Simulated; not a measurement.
# KMgF3, r2SCAN: a self-consistent calculation at fixed positions

Program: an electronic-structure code (development build), plane waves with its own PAW datasets. The cell is strained, with displaced atoms. It was generated, and needn't be a real material.

## Input

Lengths are in Å, energies in eV and positions fractional. Keys for the starting density, mixing and convergence are left out.

```yaml
crystal:
  lattice:
    - [3.982728, 0.011104, -0.008787]
    - [0.011104, 3.99288, 0.004717]
    - [-0.008787, 0.004717, 4.01207]
  atoms:
    - { symbol: K, position: [0.479764, 0.510209, 0.508825] }
    - { symbol: Mg, position: [0.97133, 0.988438, 0.995428] }
    - { symbol: F, position: [0.488153, 0.984907, 0.015997] }
    - { symbol: F, position: [0.995552, 0.505281, 0.968111] }
    - { symbol: F, position: [0.98931, 0.990791, 0.488011] }
kpoints:
  mp_grid: { grid: [5, 5, 5], shift: [0.0, 0.0, 0.0] }
magnetization:
  spin_polarized: false
scf:
  occupations: { method: fermi_dirac }
  lower_state_search: "off"
hamiltonian:
  pseudopotentials: { kind: paw }
  xc: r2scan
basis:
  ecutwfc: 500
```

## Result

- Free energy: -5907.2475 eV per cell, -1181.4495 eV per atom (its zero depends on the PAW datasets)
- Energy extrapolated to zero smearing: -5907.2475 eV per cell
- Valence electrons: 40
- k-points at the start of the run: 63
- Spin: not polarised

Electrons near each atom are the smooth valence density's integral over a sphere (radii in Å: K 1.40, Mg 1.40, F 0.96). The spheres may overlap, only waves up to 11 Å⁻¹ are summed, and the values aren't ionic charges.

| Atom | Electrons |
|---|---|
| K 1 | 7.86 |
| Mg 2 | 9.86 |
| F 3 | 6.79 |
| F 4 | 6.78 |
| F 5 | 6.78 |

Long-wave Fourier components of the smooth valence density, as its integral over the cell times exp(-iG·r), in electrons:

| h k l | d, Å | Re | Im |
|---|---|---|---|
| 0 0 1 | 4.012 | 7.70 | 0.72 |
| 0 1 0 | 3.993 | 7.79 | 2.14 |
| 1 0 0 | 3.983 | 7.75 | 0.75 |
| 0 1 1 | 2.833 | 6.36 | -1.51 |
| 1 0 -1 | 2.833 | 6.14 | 0.10 |
| 1 1 0 | 2.828 | 6.09 | 1.84 |
| 0 1 -1 | 2.827 | 6.33 | 2.67 |
| 1 0 1 | 2.820 | 6.04 | 2.37 |
| 1 -1 0 | 2.812 | 6.16 | 1.47 |
| 1 1 -1 | 2.313 | -11.3 | 0.46 |
| 1 1 1 | 2.310 | -11.4 | -0.41 |
| 1 -1 -1 | 2.308 | -11.2 | 0.17 |
| 1 -1 1 | 2.297 | -11.1 | -0.68 |
| 0 0 2 | 2.006 | 20.4 | 1.39 |

This state isn't known to be the ground state.
